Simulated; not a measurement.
# Sn2P2Zn2, a composed functional: a self-consistent calculation at fixed positions

Program: an electronic-structure code (development build), plane waves with its own PAW datasets. The cell is a known structure type with other elements put in, at an estimated volume, with no exact symmetry. It was generated, and needn't be a real material.

## Input

Lengths are in Å, energies in eV and positions fractional. Keys for the starting density, mixing and convergence are left out.

```yaml
crystal:
  lattice:
    - [2.13819981, 3.61194734, -0.04279879]
    - [-2.16545552, 3.62768359, -0.01043281]
    - [-0.0677977, -0.06437778, 8.86227019]
  atoms:
    - { symbol: Sn, position: [0.344379, 0.341324, 0.258729] }
    - { symbol: Sn, position: [0.621771, 0.706486, 0.750948] }
    - { symbol: P, position: [0.018305, 0.98083, 0.999393] }
    - { symbol: P, position: [0.010207, 0.008302, 0.496292] }
    - { symbol: Zn, position: [0.296561, 0.354224, 0.74873] }
    - { symbol: Zn, position: [0.641292, 0.713982, 0.255575] }
kpoints:
  mp_grid: { grid: [5, 5, 2], shift: [0.5, 0.5, 0.0] }
magnetization:
  spin_polarized: false
scf:
  occupations: { method: fermi_dirac }
  lower_state_search: "off"
hamiltonian:
  pseudopotentials: { kind: paw }
  xc: { exchange: { pbe: 0.24, rpbe: 0.76 }, correlation: lda }
basis:
  ecutwfc: 420
```

## Result

- Free energy: -20430.8238 eV per cell, -3405.1373 eV per atom (its zero depends on the PAW datasets)
- Energy extrapolated to zero smearing: -20430.7617 eV per cell
- Valence electrons: 62
- k-points at the start of the run: 26
- Spin: not polarised

Electrons near each atom are the smooth valence density's integral over a sphere (radii in Å: Sn 1.40, P 1.39, Zn 1.40). The spheres may overlap, only waves up to 11 Å⁻¹ are summed, and the values aren't ionic charges.

| Atom | Electrons |
|---|---|
| Sn 1 | 12.35 |
| Sn 2 | 12.35 |
| P 3 | 4.04 |
| P 4 | 4.08 |
| Zn 5 | 11.43 |
| Zn 6 | 11.46 |

Long-wave Fourier components of the smooth valence density, as its integral over the cell times exp(-iG·r), in electrons:

| h k l | d, Å | Re | Im |
|---|---|---|---|
| 0 0 1 | 8.861 | -1.11 | -0.06 |
| 0 0 2 | 4.430 | -34.6 | 1.98 |
| 0 1 0 | 3.711 | -10.4 | 3.04 |
| 1 0 0 | 3.687 | -15.6 | -3.45 |
| 1 1 0 | 3.619 | -14.2 | 0.28 |
| 0 1 1 | 3.430 | 0.01 | -0.45 |
| 1 0 -1 | 3.429 | -1.43 | -1.42 |
| 0 1 -1 | 3.416 | 0.66 | 1.67 |
| 1 0 1 | 3.379 | 2.35 | 1.72 |
| 1 1 -1 | 3.368 | -1.30 | 0.45 |
| 1 1 1 | 3.334 | 2.07 | -0.52 |
| 0 0 3 | 2.954 | 2.27 | -0.26 |
| 1 0 -2 | 2.863 | 20.6 | 3.04 |
| 0 1 2 | 2.853 | 16.2 | -2.80 |

This state isn't known to be the ground state.
